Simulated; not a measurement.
# Be4O4, PBE with spin-orbit coupling: a self-consistent calculation at fixed positions

Program: an electronic-structure code (development build), plane waves with its own PAW datasets. The cell is a crystal's, with a point defect. It was generated, and needn't be a real material.

## Input

Lengths are in Å, energies in eV and positions fractional. Keys for the starting density, mixing and convergence are left out.

```yaml
crystal:
  lattice:
    - [3.958049, 2.254218, -0.064816]
    - [-1.322563, 2.259783, -0.032751]
    - [1.291729, 2.18062, 4.099804]
  atoms:
    - { symbol: Be, position: [0.178304, 0.489355, 0.001454] }
    - { symbol: Be, position: [0.65217, 0.039558, 0.985732] }
    - { symbol: Be, position: [0.082329, 0.727889, 0.503425] }
    - { symbol: O, position: [0.583592, 0.245842, 0.478193] }
    - { symbol: Be, position: [0.484169, 0.828459, 0.367031] }
    - { symbol: O, position: [0.985576, 0.336762, 0.385401] }
    - { symbol: O, position: [0.402044, 0.073353, 0.886425] }
    - { symbol: O, position: [0.879304, 0.593855, 0.88269] }
kpoints:
  mp_grid: { grid: [5, 7, 4], shift: [0.5, 0.5, 0.0] }
magnetization:
  noncollinear: true
  spin_orbit: true
scf:
  occupations: { method: cold, width: 0.2815 }
hamiltonian:
  pseudopotentials: { kind: paw_fr }
  xc: pbe
total_charge: 2
basis:
  ecutwfc: 420
```

## Result

- Free energy: -2655.7722 eV per cell, -331.9715 eV per atom (its zero depends on the PAW datasets)
- Energy extrapolated to zero smearing: -2655.7758 eV per cell
- Valence electrons: 30
- k-points at the start of the run: 71
- Spin: spinor wavefunctions, with every site's spin moment under 0.01 μB

Electrons near each atom are the smooth valence density's integral over a sphere (radii in Å: Be 1.31, O 0.95). The spheres may overlap, only waves up to 11 Å⁻¹ are summed, and the values aren't ionic charges.

| Atom | Electrons |
|---|---|
| Be 1 | 4.68 |
| Be 2 | 5.12 |
| Be 3 | 4.73 |
| O 4 | 5.59 |
| Be 5 | 3.90 |
| O 6 | 5.71 |
| O 7 | 5.76 |
| O 8 | 5.81 |

Long-wave Fourier components of the smooth valence density, as its integral over the cell times exp(-iG·r), in electrons:

| h k l | d, Å | Re | Im |
|---|---|---|---|
| 0 0 1 | 4.146 | -0.65 | 2.15 |
| 1 0 0 | 4.041 | 0.15 | 2.89 |
| 1 0 1 | 3.943 | -0.29 | -4.13 |
| 0 1 0 | 2.515 | -1.63 | -5.98 |
| 0 1 1 | 2.478 | -1.29 | 7.03 |
| 1 0 -1 | 2.394 | -0.02 | 0.29 |
| 1 0 2 | 2.333 | -3.75 | 3.56 |
| 1 -1 0 | 2.281 | -6.74 | -6.31 |
| 2 0 1 | 2.277 | -8.37 | 5.57 |
| 1 1 1 | 2.257 | -6.73 | -4.86 |
| 0 0 2 | 2.073 | 4.65 | 10.7 |
| 2 0 0 | 2.021 | 5.97 | 3.54 |
| 1 1 0 | 2.014 | -6.13 | -0.89 |
| 1 -1 1 | 2.005 | 6.09 | -3.26 |

This state isn't known to be the ground state.
